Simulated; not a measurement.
# GaC, a composed functional: a self-consistent calculation at fixed positions

Program: an electronic-structure code (development build), plane waves with its own PAW datasets. The cell is a known structure type with other elements put in, then strained and with its atoms displaced. It was generated, and needn't be a real material.

## Input

Lengths are in Å, energies in eV and positions fractional. Keys for the starting density, mixing and convergence are left out.

```yaml
crystal:
  lattice:
    - [-0.006342, 2.475845, 2.458195]
    - [2.451293, -0.016514, 2.468367]
    - [2.43173, 2.466455, 0.003049]
  atoms:
    - { symbol: Ga, position: [0.987673, 0.030437, 0.963219] }
    - { symbol: C, position: [0.25524, 0.221989, 0.262807] }
kpoints:
  mp_grid: { grid: [6, 6, 6], shift: [0.5, 0.0, 0.0] }
magnetization:
  spin_polarized: false
scf:
  occupations: { method: gaussian, width: 0.0168 }
  lower_state_search: "off"
hamiltonian:
  pseudopotentials: { kind: paw }
  xc: { exchange: rpbe, correlation: lda }
basis:
  ecutwfc: 420
```

## Result

- Free energy: -4078.4449 eV per cell, -2039.2225 eV per atom (its zero depends on the PAW datasets)
- Energy extrapolated to zero smearing: -4078.4447 eV per cell
- Valence electrons: 17
- k-points at the start of the run: 108
- Spin: not polarised

Electrons near each atom are the smooth valence density's integral over a sphere (radii in Å: Ga 1.40, C 1.06). The spheres may overlap, only waves up to 11 Å⁻¹ are summed, and the values aren't ionic charges.

| Atom | Electrons |
|---|---|
| Ga 1 | 12.25 |
| C 2 | 3.62 |

Long-wave Fourier components of the smooth valence density, as its integral over the cell times exp(-iG·r), in electrons:

| h k l | d, Å | Re | Im |
|---|---|---|---|
| 0 1 0 | 2.861 | 9.08 | -3.97 |
| 1 0 0 | 2.845 | 8.68 | -1.60 |
| 1 1 1 | 2.835 | 8.57 | 3.29 |
| 0 0 1 | 2.830 | 8.33 | -0.23 |
| 1 0 1 | 2.479 | 5.92 | 2.68 |
| 1 1 0 | 2.462 | 6.23 | -1.18 |
| 0 1 1 | 2.445 | 6.26 | 0.15 |
| 1 -1 0 | 1.750 | 6.84 | 1.49 |
| 0 1 -1 | 1.749 | 6.45 | -2.36 |
| 2 1 1 | 1.744 | 6.86 | 1.23 |
| 1 2 1 | 1.739 | 7.02 | -0.26 |
| 1 1 2 | 1.732 | 6.50 | 2.09 |
| 1 0 -1 | 1.730 | 6.75 | -0.91 |
| 1 -1 1 | 1.498 | 4.56 | 2.18 |

This state isn't known to be the ground state.
